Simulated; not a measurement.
# Na2F2, LDA: a self-consistent calculation at fixed positions

Program: an electronic-structure code (development build), plane waves with its own PAW datasets. The cell is strained, with displaced atoms. It was generated, and needn't be a real material.

## Input

Lengths are in Å, energies in eV and positions fractional. Keys for the starting density, mixing and convergence are left out.

```yaml
crystal:
  lattice:
    - [-4.453728, 2.218124, 2.066498]
    - [2.381866, 0.051217, 2.325285]
    - [2.311126, 2.26469, 0.121958]
  atoms:
    - { symbol: Na, position: [0.982524, 0.010542, 0.931147] }
    - { symbol: Na, position: [0.503101, 0.480243, 0.503582] }
    - { symbol: F, position: [0.280896, 0.822017, 0.649606] }
    - { symbol: F, position: [0.698816, 0.317428, 0.207451] }
kpoints:
  mp_grid: { grid: [4, 7, 7], shift: [0.5, 0.0, 0.0] }
magnetization:
  spin_polarized: false
scf:
  occupations: { method: gaussian, width: 0.0289 }
  lower_state_search: "off"
hamiltonian:
  pseudopotentials: { kind: paw }
  xc: lda
basis:
  ecutwfc: 420
```

## Result

- Free energy: -4525.5384 eV per cell, -1131.3846 eV per atom (its zero depends on the PAW datasets)
- Energy extrapolated to zero smearing: -4525.5384 eV per cell
- Valence electrons: 32
- k-points at the start of the run: 98
- Spin: not polarised

Electrons near each atom are the smooth valence density's integral over a sphere (radii in Å: Na 1.40, F 0.96). The spheres may overlap, only waves up to 11 Å⁻¹ are summed, and the values aren't ionic charges.

| Atom | Electrons |
|---|---|
| Na 1 | 8.46 |
| Na 2 | 9.06 |
| F 3 | 6.71 |
| F 4 | 6.73 |

Long-wave Fourier components of the smooth valence density, as its integral over the cell times exp(-iG·r), in electrons:

| h k l | d, Å | Re | Im |
|---|---|---|---|
| 1 0 0 | 5.056 | -3.45 | 0.77 |
| 1 -1 -1 | 2.828 | 4.27 | -0.64 |
| 0 1 0 | 2.729 | 0.15 | -1.28 |
| 0 1 1 | 2.712 | 2.01 | 2.83 |
| 0 0 1 | 2.681 | -2.28 | 1.98 |
| 1 -1 0 | 2.631 | 3.73 | -4.60 |
| 2 0 0 | 2.528 | 3.60 | 0.00 |
| 1 0 -1 | 2.523 | 3.70 | 1.44 |
| 2 -1 -1 | 2.280 | 18.6 | -0.83 |
| 1 0 1 | 2.239 | 18.5 | 7.12 |
| 1 1 0 | 2.224 | 19.4 | -2.31 |
| 1 1 1 | 2.107 | 0.13 | 2.13 |
| 2 -1 0 | 2.072 | 3.19 | 4.55 |
| 2 0 -1 | 1.987 | 4.67 | -2.65 |

This state isn't known to be the ground state.
